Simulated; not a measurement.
# F6Ti2, r2SCAN with spin-orbit coupling: a self-consistent calculation at fixed positions

Program: an electronic-structure code (development build), plane waves with its own PAW datasets. The cell is strained, with displaced atoms. It was generated, and needn't be a real material. It carries a charge of +1 e.

## Input

Lengths are in Å, energies in eV and positions fractional. Keys for the starting density, mixing and convergence are left out.

```yaml
crystal:
  lattice:
    - [5.560812, -0.030244, -0.062819]
    - [-2.806598, 4.68112, 0.0167]
    - [-2.841707, 1.556237, 4.489249]
  atoms:
    - { symbol: F, position: [0.796844, 0.718607, 0.775217] }
    - { symbol: F, position: [0.209857, 0.301622, 0.748585] }
    - { symbol: F, position: [0.706608, 0.193645, 0.757427] }
    - { symbol: F, position: [0.190021, 0.249095, 0.269008] }
    - { symbol: F, position: [0.767574, 0.674737, 0.265178] }
    - { symbol: F, position: [0.307181, 0.791083, 0.264253] }
    - { symbol: Ti, position: [0.006221, 0.019018, 0.004114], spin: 1, spin_axis: [0.91571, -0.22181, -0.33506] }
    - { symbol: Ti, position: [0.483078, 0.531825, 0.481699], spin: 1, spin_axis: [0.91571, -0.22181, -0.33506] }
kpoints:
  mp_grid: { grid: [4, 4, 4], shift: [0.0, 0.0, 0.5] }
magnetization:
  noncollinear: true
  spin_orbit: true
scf:
  occupations: { method: fermi_dirac }
hamiltonian:
  pseudopotentials: { kind: paw_fr }
  xc: r2scan
total_charge: 1
basis:
  ecutwfc: 500
```

## Result

- Free energy: -9881.4674 eV per cell, -1235.1834 eV per atom (its zero depends on the PAW datasets)
- Energy extrapolated to zero smearing: -9881.4101 eV per cell
- Valence electrons: 65
- k-points at the start of the run: 64
- Spin: spinor wavefunctions
- Total spin moment of the cell: about (0.9, -0.2, -0.3) μB

Electrons near each atom are the smooth valence density's integral over a sphere (radii in Å: F 0.96, Ti 1.40). The spheres may overlap, only waves up to 11 Å⁻¹ are summed, and the values aren't ionic charges. The spin moments are the program's own, under a smooth weight round each atom that overlaps its neighbours', so an atom can show some of a neighbour's spin and they needn't add up to the total.

| Atom | Electrons | Spin moment (x, y, z), μB |
|---|---|---|
| F 1 | 6.74 | 0.05, -0.01, -0.02 |
| F 2 | 6.75 | 0.03, -0.01, -0.01 |
| F 3 | 6.73 | 0.03, -0.01, -0.01 |
| F 4 | 6.76 | 0.06, -0.02, -0.02 |
| F 5 | 6.71 | 0.03, -0.01, -0.01 |
| F 6 | 6.82 | 0.05, -0.01, -0.02 |
| Ti 7 | 11.53 | 0.37, -0.09, -0.14 |
| Ti 8 | 11.75 | 0.42, -0.10, -0.15 |

Long-wave Fourier components of the smooth valence density, as the integral over the cell of the density times exp(-iG·r), in electrons:

| h k l | d, Å | Re | Im |
|---|---|---|---|
| 1 -1 -1 | 4.542 | 1.59 | -0.80 |
| 0 0 1 | 4.462 | -0.63 | -1.16 |
| 1 0 0 | 4.447 | 2.58 | -0.64 |
| 0 1 0 | 4.415 | -2.21 | 0.38 |
| 1 0 -1 | 3.918 | 27.6 | 0.81 |
| 1 -1 0 | 3.870 | 25.2 | 3.59 |
| 0 1 1 | 3.816 | 26.9 | -1.27 |
| 2 -1 -1 | 2.780 | 2.74 | 3.17 |
| 1 -1 -2 | 2.767 | 4.89 | -1.02 |
| 0 1 -1 | 2.728 | 3.67 | -2.58 |
| 1 -2 -1 | 2.728 | -0.22 | 4.75 |
| 1 0 1 | 2.707 | 3.57 | 3.37 |
| 1 1 0 | 2.702 | 1.38 | -4.52 |
| 2 -1 -2 | 2.384 | -14.4 | -3.04 |

This state isn't known to be the ground state.
